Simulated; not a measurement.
# NaFeO2, HSE06: a self-consistent calculation at fixed positions

Program: an electronic-structure code (development build), plane waves with its own PAW datasets. The cell is a known structure type with other elements put in, at an estimated volume. It was generated, and needn't be a real material.

## Input

Lengths are in Å, energies in eV and positions fractional. Keys for the starting density, mixing and convergence are left out.

```yaml
crystal:
  lattice:
    - [2.99197, 0.0, 0.0]
    - [-1.495985, 2.591125, 0.0]
    - [0.0, -1.727414, 5.125217]
  atoms:
    - { symbol: Na, position: [0.5, 0.0, 0.5] }
    - { symbol: Fe, position: [0.0, 0.0, 0.0] }
    - { symbol: O, position: [0.262, 0.524, 0.786] }
    - { symbol: O, position: [0.738, 0.476, 0.214] }
kpoints:
  mp_grid: { grid: [5, 5, 2], shift: [0, 0, 0] }
magnetization:
  spin_polarized: false
scf:
  occupations: { method: fermi_dirac, width: 0.0129 }
hamiltonian:
  pseudopotentials: { kind: paw }
  xc: hse06
basis:
  ecutwfc: 420
```

## Result

The hybrid ran on the mesh above. Its free energy and density were then corrected to a 7×7×4 mesh, by adding the change that a PBE run showed between the two meshes.

- Free energy: -7099.1799 eV per cell, -1774.7950 eV per atom (its zero depends on the PAW datasets)
- Valence electrons: 37
- k-points at the start of the run: 18
- Spin: not polarised

Electrons near each atom are the smooth valence density's integral over a sphere (radii in Å: Na 1.40, Fe 1.40, O 0.95). The spheres may overlap, only waves up to 11 Å⁻¹ are summed, and the values aren't ionic charges.

| Atom | Electrons |
|---|---|
| Na 1 | 8.71 |
| Fe 2 | 15.94 |
| O 3 | 5.69 |
| O 4 | 5.69 |

Long-wave Fourier components of the smooth valence density, as its integral over the cell times exp(-iG·r), in electrons:

| h k l | d, Å | Re | Im |
|---|---|---|---|
| 0 0 1 | 5.125 | 8.47 | 0.00 |
| 0 0 2 | 2.563 | 9.27 | 0.00 |
| 0 1 -1 | 2.555 | 3.38 | 0.00 |
| 1 0 0 | 2.555 | 3.38 | 0.00 |
| 1 -1 0 | 2.555 | 3.38 | 0.00 |
| 0 1 0 | 2.455 | 8.43 | 0.00 |
| 1 0 -1 | 2.455 | 8.43 | 0.00 |
| 1 -1 1 | 2.455 | 8.43 | 0.00 |
| 0 1 -2 | 2.149 | 20.9 | 0.00 |
| 1 0 1 | 2.149 | 20.9 | 0.00 |
| 1 -1 -1 | 2.149 | 20.9 | 0.00 |
| 0 1 1 | 1.982 | 0.90 | 0.00 |
| 1 0 -2 | 1.982 | 0.90 | 0.00 |
| 1 -1 2 | 1.982 | 0.90 | 0.00 |

This state isn't known to be the ground state.
